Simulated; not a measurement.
# Cr6Se8, PBE +U: a self-consistent calculation at fixed positions

Program: an electronic-structure code (development build), plane waves with its own PAW datasets. The cell is a crystal's, with a point defect. It was generated, and needn't be a real material.

## Input

Lengths are in Å, energies in eV and positions fractional. Keys for the starting density, mixing and convergence are left out.

```yaml
crystal:
  lattice:
    - [-0.241918, 3.901406, 6.044167]
    - [6.581835, -4.073013, -0.006534]
    - [6.273588, 3.543634, 0.101365]
  atoms:
    - { symbol: Cr, position: [0.006807, 0.47538, 0.521495], spin: 3.0 }
    - { symbol: Cr, position: [0.965938, 0.001782, 0.512296], spin: 3.0 }
    - { symbol: Cr, position: [0.010909, 0.531227, 0.007017], spin: 3.0 }
    - { symbol: Cr, position: [0.473336, 0.734371, 0.795523], spin: 3.0 }
    - { symbol: Cr, position: [0.531082, 0.789646, 0.207787], spin: 3.0 }
    - { symbol: Cr, position: [0.466495, 0.247384, 0.734359], spin: 3.0 }
    - { symbol: Se, position: [0.210653, 0.268387, 0.078845] }
    - { symbol: Se, position: [0.772909, 0.735274, 0.92776] }
    - { symbol: Se, position: [0.244682, 0.795052, 0.572996] }
    - { symbol: Se, position: [0.717603, 0.186258, 0.493713] }
    - { symbol: Se, position: [0.253344, 0.355674, 0.486134] }
    - { symbol: Se, position: [0.739254, 0.219797, 0.942112] }
    - { symbol: Se, position: [0.732354, 0.676652, 0.460851] }
    - { symbol: Se, position: [0.269575, 0.814981, 0.043701] }
kpoints:
  mp_grid: { grid: [3, 3, 3], shift: [0.0, 0.0, 0.0] }
magnetization:
  spin_polarized: true
scf:
  occupations: { method: fermi_dirac }
  lower_state_search: "off"
hamiltonian:
  pseudopotentials: { kind: paw }
  xc: pbe
  hubbard:
    projectors: all-electron-ortho-atomic
    sites: [{ species: Cr, l: d, u: 5.5, j: 0.41 }]
total_charge: 1
basis:
  ecutwfc: 420
```

## Result

- Free energy: -64018.7968 eV per cell, -4572.7712 eV per atom (its zero depends on the PAW datasets)
- Energy extrapolated to zero smearing: -64018.7190 eV per cell
- Valence electrons: 211
- k-points at the start of the run: 14
- Spin: collinear

Electrons near each atom are the smooth valence density's integral over a sphere (radii in Å: Cr 1.40, Se 1.40). The spheres may overlap, only waves up to 11 Å⁻¹ are summed, and the values aren't ionic charges. The spin moments are the program's own, from other spheres that don't overlap.

| Atom | Electrons | Spin moment, μB |
|---|---|---|
| Cr 1 | 13.27 | 3.20 |
| Cr 2 | 13.20 | 3.35 |
| Cr 3 | 13.06 | 3.52 |
| Cr 4 | 13.16 | 3.52 |
| Cr 5 | 13.15 | 3.46 |
| Cr 6 | 13.08 | 3.52 |
| Se 7 | 14.93 | -0.47 |
| Se 8 | 15.11 | -0.37 |
| Se 9 | 15.02 | -0.39 |
| Se 10 | 15.07 | -0.39 |
| Se 11 | 15.12 | -0.36 |
| Se 12 | 15.02 | -0.44 |
| Se 13 | 14.99 | -0.40 |
| Se 14 | 15.21 | -0.32 |

Long-wave Fourier components of the smooth valence density, as its integral over the cell times exp(-iG·r), in electrons:

| h k l | d, Å | Re | Im |
|---|---|---|---|
| 0 1 1 | 6.412 | 2.82 | 11.3 |
| 1 0 0 | 5.989 | -1.11 | -0.98 |
| 1 -1 0 | 5.977 | -14.8 | 17.7 |
| 0 1 0 | 5.828 | -10.1 | 13.4 |
| 1 0 1 | 5.637 | -16.5 | -12.7 |
| 0 0 1 | 5.535 | -9.14 | 15.8 |
| 1 -1 -1 | 4.389 | -26.1 | 6.56 |
| 1 1 1 | 4.365 | -26.2 | 0.50 |
| 1 -1 1 | 3.797 | 1.67 | -10.0 |
| 1 -2 -1 | 3.697 | -3.65 | -6.00 |
| 0 2 1 | 3.654 | -18.6 | -14.0 |
| 2 -1 0 | 3.486 | 0.55 | -1.96 |
| 1 1 2 | 3.459 | -8.61 | 7.53 |
| 0 1 2 | 3.441 | -13.9 | -15.5 |

This state isn't known to be the ground state.
